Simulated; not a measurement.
# Be2Li2Rh2, HSE06: a self-consistent calculation at fixed positions

Program: an electronic-structure code (development build), plane waves with its own PAW datasets. The cell is a known structure type with other elements put in, at an estimated volume. It was generated, and needn't be a real material.

## Input

Lengths are in Å, energies in eV and positions fractional. Keys for the starting density, mixing and convergence are left out.

```yaml
crystal:
  lattice:
    - [3.460962, 0.0, 0.0]
    - [0.0, 3.460962, 0.0]
    - [0.0, 0.0, 5.771778]
  atoms:
    - { symbol: Be, position: [0.0, 0.0, 0.0] }
    - { symbol: Be, position: [0.5, 0.5, 0.0] }
    - { symbol: Li, position: [0.5, 0.0, 0.659] }
    - { symbol: Li, position: [0.0, 0.5, 0.341] }
    - { symbol: Rh, position: [0.5, 0.0, 0.219] }
    - { symbol: Rh, position: [0.0, 0.5, 0.781] }
kpoints:
  mp_grid: { grid: [4, 4, 2], shift: [0, 0, 0] }
magnetization:
  spin_polarized: false
scf:
  occupations: { method: gaussian, width: 0.0179 }
hamiltonian:
  pseudopotentials: { kind: paw }
  xc: hse06
basis:
  ecutwfc: 420
```

## Result

The hybrid ran on the mesh above. Its free energy and density were then corrected to a 5×5×3 mesh, by adding the change that a PBE run showed between the two meshes.

- Free energy: -13405.7964 eV per cell, -2234.2994 eV per atom (its zero depends on the PAW datasets)
- Valence electrons: 44
- k-points at the start of the run: 12
- Spin: not polarised

Electrons near each atom are the smooth valence density's integral over a sphere (radii in Å: Be 1.31, Li 1.40, Rh 1.40). The spheres may overlap, only waves up to 11 Å⁻¹ are summed, and the values aren't ionic charges.

| Atom | Electrons |
|---|---|
| Be 1 | 2.91 |
| Be 2 | 2.91 |
| Li 3 | 3.16 |
| Li 4 | 3.16 |
| Rh 5 | 16.61 |
| Rh 6 | 16.61 |

Long-wave Fourier components of the smooth valence density, as its integral over the cell times exp(-iG·r), in electrons:

| h k l | d, Å | Re | Im |
|---|---|---|---|
| 0 0 1 | 5.772 | 6.01 | 0.00 |
| 0 1 1 | 2.968 | 0.00 | -17.8 |
| 0 1 -1 | 2.968 | 0.00 | 17.8 |
| 1 0 1 | 2.968 | 0.00 | 17.8 |
| 1 0 -1 | 2.968 | 0.00 | -17.8 |
| 0 0 2 | 2.886 | -19.7 | 0.00 |
| 1 1 0 | 2.447 | -20.4 | 0.00 |
| 1 -1 0 | 2.447 | -20.4 | 0.00 |
| 1 1 1 | 2.253 | -1.09 | 0.00 |
| 1 1 -1 | 2.253 | -1.09 | 0.00 |
| 1 -1 1 | 2.253 | -1.09 | 0.00 |
| 1 -1 -1 | 2.253 | -1.09 | 0.00 |
| 0 1 2 | 2.216 | 0.00 | -8.87 |
| 0 1 -2 | 2.216 | 0.00 | 8.87 |

This state isn't known to be the ground state.
